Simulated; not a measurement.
# PtGa3, PBE: a self-consistent calculation at fixed positions

Program: an electronic-structure code (development build), plane waves with its own PAW datasets. The cell is a known structure type with other elements put in, at an estimated volume. It was generated, and needn't be a real material.

## Input

Lengths are in Å, energies in eV and positions fractional. Keys for the starting density, mixing and convergence are left out.

```yaml
crystal:
  lattice:
    - [4.081103, 0.0, 0.0]
    - [0.0, 4.081103, 0.0]
    - [0.0, 0.0, 4.081103]
  atoms:
    - { symbol: Pt, position: [0.0, 0.0, 0.0] }
    - { symbol: Ga, position: [0.0, 0.5, 0.5] }
    - { symbol: Ga, position: [0.5, 0.0, 0.5] }
    - { symbol: Ga, position: [0.5, 0.5, 0.0] }
kpoints:
  mp_grid: { grid: [5, 5, 5], shift: [0.0, 0.0, 0.0] }
magnetization:
  spin_polarized: false
scf:
  occupations: { method: methfessel_paxton, width: 0.0438 }
  lower_state_search: "off"
hamiltonian:
  pseudopotentials: { kind: paw }
  xc: pbe
basis:
  ecutwfc: 420
```

## Result

- Free energy: -23872.6094 eV per cell, -5968.1524 eV per atom (its zero depends on the PAW datasets)
- Energy extrapolated to zero smearing: -23872.6092 eV per cell
- Valence electrons: 57
- k-points at the start of the run: 10
- Spin: not polarised

Electrons near each atom are the smooth valence density's integral over a sphere (radii in Å: Pt 1.40, Ga 1.40). The spheres may overlap, only waves up to 11 Å⁻¹ are summed, and the values aren't ionic charges.

| Atom | Electrons |
|---|---|
| Pt 1 | 16.90 |
| Ga 2 | 11.95 |
| Ga 3 | 11.95 |
| Ga 4 | 11.95 |

Long-wave Fourier components of the smooth valence density, as its integral over the cell times exp(-iG·r), in electrons:

| h k l | d, Å | Re | Im |
|---|---|---|---|
| 0 0 1 | 4.081 | 3.16 | 0.00 |
| 0 1 0 | 4.081 | 3.16 | 0.00 |
| 1 0 0 | 4.081 | 3.16 | 0.00 |
| 0 1 1 | 2.886 | 1.63 | 0.00 |
| 0 1 -1 | 2.886 | 1.63 | 0.00 |
| 1 0 1 | 2.886 | 1.63 | 0.00 |
| 1 0 -1 | 2.886 | 1.63 | 0.00 |
| 1 1 0 | 2.886 | 1.63 | 0.00 |
| 1 -1 0 | 2.886 | 1.63 | 0.00 |
| 1 1 1 | 2.356 | 31.6 | 0.00 |
| 1 1 -1 | 2.356 | 31.6 | 0.00 |
| 1 -1 1 | 2.356 | 31.6 | 0.00 |
| 1 -1 -1 | 2.356 | 31.6 | 0.00 |
| 0 0 2 | 2.041 | 27.7 | 0.00 |

This state isn't known to be the ground state.
